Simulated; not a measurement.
# Cu2Al2O4, PBE +U with spin-orbit coupling: a self-consistent calculation at fixed positions

Program: an electronic-structure code (development build), plane waves with its own PAW datasets. The cell is strained, with displaced atoms. It was generated, and needn't be a real material.

## Input

Lengths are in Å, energies in eV and positions fractional. Keys for the starting density, mixing and convergence are left out.

```yaml
crystal:
  lattice:
    - [1.423547, 2.434736, 0.004408]
    - [-1.42877, 2.437752, 0.002117]
    - [0.009052, 0.014887, 11.201454]
  atoms:
    - { symbol: Cu, position: [0.354105, 0.321406, 0.250958], spin: 1, spin_axis: [0.00081, 0.00133, 1.0] }
    - { symbol: Cu, position: [0.641803, 0.659223, 0.75349], spin: 1, spin_axis: [0.00081, 0.00133, 1.0] }
    - { symbol: Al, position: [0.993048, 0.947426, 0.998172] }
    - { symbol: Al, position: [0.075223, 0.988643, 0.494402] }
    - { symbol: O, position: [0.321227, 0.356917, 0.085609] }
    - { symbol: O, position: [0.636293, 0.705867, 0.584277] }
    - { symbol: O, position: [0.330641, 0.389405, 0.422048] }
    - { symbol: O, position: [0.672957, 0.65575, 0.908235] }
kpoints:
  mp_grid: { grid: [7, 7, 2], shift: [0.0, 0.0, 0.5] }
magnetization:
  noncollinear: true
  spin_orbit: true
scf:
  occupations: { method: fermi_dirac, width: 0.0265 }
hamiltonian:
  pseudopotentials: { kind: paw_fr }
  xc: pbe
  hubbard:
    projectors: all-electron-ortho-atomic
    sites: [{ species: Cu, l: d, u_eff: 2.44 }]
basis:
  ecutwfc: 420
```

## Result

- Free energy: -16600.3565 eV per cell, -2075.0446 eV per atom (its zero depends on the PAW datasets)
- Energy extrapolated to zero smearing: -16600.3565 eV per cell
- Valence electrons: 68
- k-points at the start of the run: 98
- Spin: spinor wavefunctions, with every site's spin moment under 0.01 μB

Electrons near each atom are the smooth valence density's integral over a sphere (radii in Å: Cu 1.40, Al 1.40, O 0.95). The spheres may overlap, only waves up to 11 Å⁻¹ are summed, and the values aren't ionic charges.

| Atom | Electrons |
|---|---|
| Cu 1 | 18.85 |
| Cu 2 | 19.19 |
| Al 3 | 4.10 |
| Al 4 | 4.78 |
| O 5 | 5.87 |
| O 6 | 5.87 |
| O 7 | 5.94 |
| O 8 | 5.93 |

Eigenvalues of the Hubbard occupation matrices (spin and orbital together):

- Cu 1 3d: 0.88 0.88 0.99 0.99 0.99 0.99 1.00 1.00 1.00 1.00
- Cu 2 3d: 0.87 0.87 0.99 0.99 0.99 0.99 1.00 1.00 1.00 1.00

Long-wave Fourier components of the smooth valence density, as the integral over the cell of the density times exp(-iG·r), in electrons:

| h k l | d, Å | Re | Im |
|---|---|---|---|
| 0 0 1 | 11.201 | -0.01 | 0.37 |
| 0 0 2 | 5.601 | -20.4 | 1.04 |
| 0 0 3 | 3.734 | -2.20 | -0.03 |
| 0 0 4 | 2.800 | 19.9 | -1.66 |
| 0 1 0 | 2.464 | -21.2 | 0.76 |
| 1 0 0 | 2.459 | -23.9 | -0.85 |
| 1 1 0 | 2.436 | -16.1 | -0.08 |
| 0 1 -1 | 2.406 | 28.3 | -0.15 |
| 0 1 1 | 2.406 | -29.2 | -1.01 |
| 1 0 1 | 2.403 | -26.1 | -0.06 |
| 1 0 -1 | 2.401 | 27.7 | 1.50 |
| 1 1 1 | 2.382 | 30.0 | 0.24 |
| 1 1 -1 | 2.379 | -31.1 | -1.56 |
| 0 1 -2 | 2.255 | 8.84 | 2.76 |

This state isn't known to be the ground state.
